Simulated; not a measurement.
# ZnSc, a composed functional: a self-consistent calculation at fixed positions

Program: an electronic-structure code (development build), plane waves with its own PAW datasets. The cell is strained, with displaced atoms. It was generated, and needn't be a real material.

## Input

Lengths are in Å, energies in eV and positions fractional. Keys for the starting density, mixing and convergence are left out.

```yaml
crystal:
  lattice:
    - [3.401764, -0.012078, -0.011986]
    - [-0.012078, 3.407467, 0.001048]
    - [-0.011986, 0.001048, 3.406772]
  atoms:
    - { symbol: Zn, position: [0.501964, 0.49277, 0.508812] }
    - { symbol: Sc, position: [0.994492, 0.994777, 0.022092] }
kpoints:
  mp_grid: { grid: [3, 3, 3], shift: [0, 0, 0] }
magnetization:
  spin_polarized: false
scf:
  occupations: { method: fermi_dirac }
hamiltonian:
  pseudopotentials: { kind: paw }
  xc:
    exchange: pbe
    correlation: pbe
    exx: { coeff: 0.319, omega: 0.255 }
basis:
  ecutwfc: 420
```

## Result

The hybrid ran on the mesh above. Its free energy and density were then corrected to a 5×5×5 mesh, by adding the change that a PBE run showed between the two meshes.

- Free energy: -5455.6776 eV per cell, -2727.8388 eV per atom (its zero depends on the PAW datasets)
- Valence electrons: 23
- k-points at the start of the run: 14
- Spin: not polarised

Electrons near each atom are the smooth valence density's integral over a sphere (radii in Å: Zn 1.40, Sc 1.40). The spheres may overlap, only waves up to 11 Å⁻¹ are summed, and the values aren't ionic charges.

| Atom | Electrons |
|---|---|
| Zn 1 | 11.32 |
| Sc 2 | 9.29 |

Long-wave Fourier components of the smooth valence density, as its integral over the cell times exp(-iG·r), in electrons:

| h k l | d, Å | Re | Im |
|---|---|---|---|
| 0 1 0 | 3.407 | -2.20 | -0.19 |
| 0 0 1 | 3.407 | -2.26 | -0.46 |
| 1 0 0 | 3.402 | -2.22 | 0.35 |
| 1 -1 0 | 2.416 | 12.4 | -0.42 |
| 1 0 -1 | 2.416 | 12.3 | 1.18 |
| 0 1 1 | 2.410 | 12.4 | -0.60 |
| 0 1 -1 | 2.409 | 12.3 | 1.59 |
| 1 1 0 | 2.399 | 12.3 | 0.58 |
| 1 0 1 | 2.399 | 12.3 | -1.02 |
| 1 -1 -1 | 1.976 | -2.27 | 0.58 |
| 1 -1 1 | 1.966 | -2.23 | 0.16 |
| 1 1 -1 | 1.966 | -2.30 | 0.27 |
| 1 1 1 | 1.957 | -2.25 | -0.15 |
| 0 2 0 | 1.704 | 8.69 | 0.71 |

This state isn't known to be the ground state.
